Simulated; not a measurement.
# Mg2Mo2N4, PBE with spin-orbit coupling: a self-consistent calculation at fixed positions

Program: an electronic-structure code (development build), plane waves with its own PAW datasets. The cell matches entry 7208132 of the Crystallography Open Database, at 0.974 times its volume per atom.

## Input

Lengths are in Å, energies in eV and positions fractional. Keys for the starting density, mixing and convergence are left out.

```yaml
crystal:
  lattice:
    - [2.885178, 0.0, 0.0]
    - [-1.442584, 2.498642, 0.0]
    - [0.0, 0.0, 10.457386]
  atoms:
    - { symbol: Mg, position: [0.0, 0.0, 0.0] }
    - { symbol: Mg, position: [0.0, 0.0, 0.5] }
    - { symbol: Mo, position: [0.33333, 0.66667, 0.75], spin: 2, spin_axis: [0.0, 0.0, 1.0] }
    - { symbol: Mo, position: [0.66666, 0.33333, 0.25], spin: 2, spin_axis: [0.0, 0.0, 1.0] }
    - { symbol: "N", position: [0.33333, 0.66667, 0.1384] }
    - { symbol: "N", position: [0.66666, 0.33333, 0.6384] }
    - { symbol: "N", position: [0.33333, 0.66667, 0.3616] }
    - { symbol: "N", position: [0.66667, 0.33334, 0.8616] }
kpoints:
  mp_grid: { grid: [7, 7, 2], shift: [0.0, 0.0, 0.0] }
magnetization:
  noncollinear: true
  spin_orbit: true
scf:
  occupations: { method: cold, width: 0.0132 }
hamiltonian:
  pseudopotentials: { kind: paw_fr }
  xc: pbe
basis:
  ecutwfc: 420
```

## Result

- Free energy: -15304.0698 eV per cell, -1913.0087 eV per atom (its zero depends on the PAW datasets)
- Energy extrapolated to zero smearing: -15304.0698 eV per cell
- Valence electrons: 68
- k-points at the start of the run: 16
- Spin: spinor wavefunctions, with every site's spin moment under 0.01 μB

Electrons near each atom are the smooth valence density's integral over a sphere (radii in Å: Mg 1.40, Mo 1.40, N 1.02). The spheres may overlap, only waves up to 11 Å⁻¹ are summed, and the values aren't ionic charges.

| Atom | Electrons |
|---|---|
| Mg 1 | 9.58 |
| Mg 2 | 9.58 |
| Mo 3 | 13.69 |
| Mo 4 | 13.69 |
| N 5 | 5.16 |
| N 6 | 5.16 |
| N 7 | 5.16 |
| N 8 | 5.16 |

Long-wave Fourier components of the smooth valence density, as its integral over the cell times exp(-iG·r), in electrons:

| h k l | d, Å | Re | Im |
|---|---|---|---|
| 0 0 2 | 5.229 | -8.11 | 0.00 |
| 0 0 4 | 2.614 | 14.9 | 0.00 |
| 0 1 0 | 2.499 | 1.02 | 0.00 |
| 1 0 0 | 2.499 | 1.02 | 0.00 |
| 1 -1 0 | 2.499 | 1.02 | 0.00 |
| 0 1 1 | 2.430 | -2.92 | 0.00 |
| 0 1 -1 | 2.430 | 2.92 | 0.00 |
| 1 0 1 | 2.430 | 2.92 | 0.00 |
| 1 0 -1 | 2.430 | -2.92 | 0.00 |
| 1 -1 1 | 2.430 | -2.92 | 0.00 |
| 1 -1 -1 | 2.430 | 2.92 | 0.00 |
| 0 1 2 | 2.255 | 18.4 | 0.00 |
| 0 1 -2 | 2.255 | 18.4 | 0.00 |
| 1 0 2 | 2.255 | 18.4 | 0.00 |

This state isn't known to be the ground state.
